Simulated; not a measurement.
# Mg2Tm2, r2SCAN: a self-consistent calculation at fixed positions

Program: an electronic-structure code (development build), plane waves with its own PAW datasets. The cell matches entry 1538871 of the Crystallography Open Database, at 1.000 times its volume per atom.

## Input

Lengths are in Å, energies in eV and positions fractional. Keys for the starting density, mixing and convergence are left out.

```yaml
crystal:
  lattice:
    - [3.74871131, 0.0, 3.74871131]
    - [0.0, 3.74871131, 0.0]
    - [3.74871131, 0.0, -3.74871131]
  atoms:
    - { symbol: Mg, position: [0.0, 0.0, 0.0] }
    - { symbol: Mg, position: [0.5, 0.0, 0.5] }
    - { symbol: Tm, position: [0.0, 0.5, 0.5] }
    - { symbol: Tm, position: [0.5, 0.5, 0.0] }
kpoints:
  mp_grid: { grid: [4, 5, 4], shift: [0.0, 0.5, 0.0] }
magnetization:
  spin_polarized: true
scf:
  occupations: { method: fermi_dirac, width: 0.0978 }
hamiltonian:
  pseudopotentials: { kind: paw }
  xc: r2scan
basis:
  ecutwfc: 500
```

## Result

- Free energy: -29698.9464 eV per cell, -7424.7366 eV per atom (its zero depends on the PAW datasets)
- Energy extrapolated to zero smearing: -29698.8309 eV per cell
- Valence electrons: 66
- k-points at the start of the run: 42 (the crystal's symmetry wasn't imposed)
- Spin: collinear
- Total spin moment of the cell: about 3.3 μB

Electrons near each atom are the smooth valence density's integral over a sphere (radii in Å: Mg 1.40, Tm 1.40). The spheres may overlap, only waves up to 11 Å⁻¹ are summed, and the values aren't ionic charges. The spin moments are the program's own, from other spheres that don't overlap.

| Atom | Electrons | Spin moment, μB |
|---|---|---|
| Mg 1 | 8.98 | 0.02 |
| Mg 2 | 8.98 | 0.02 |
| Tm 3 | 20.78 | 1.59 |
| Tm 4 | 20.78 | 1.59 |

Long-wave Fourier components of the smooth valence density, as its integral over the cell times exp(-iG·r), in electrons:

| h k l | d, Å | Re | Im |
|---|---|---|---|
| 0 1 0 | 3.749 | -19.4 | 0.00 |
| 1 0 1 | 3.749 | -19.4 | 0.00 |
| 1 0 -1 | 3.749 | -19.4 | 0.00 |
| 0 0 2 | 2.651 | 42.4 | 0.00 |
| 1 1 1 | 2.651 | 42.4 | 0.00 |
| 1 1 -1 | 2.651 | 42.4 | 0.00 |
| 1 -1 1 | 2.651 | 42.4 | 0.00 |
| 1 -1 -1 | 2.651 | 42.4 | 0.00 |
| 2 0 0 | 2.651 | 42.4 | 0.00 |
| 0 1 2 | 2.164 | -13.2 | 0.00 |
| 0 1 -2 | 2.164 | -13.2 | 0.00 |
| 2 1 0 | 2.164 | -13.2 | 0.00 |
| 2 -1 0 | 2.164 | -13.2 | 0.00 |
| 0 2 0 | 1.874 | 32.9 | 0.00 |

This state isn't known to be the ground state. An open f shell has many self-consistent states, and a run often ends in a higher one.
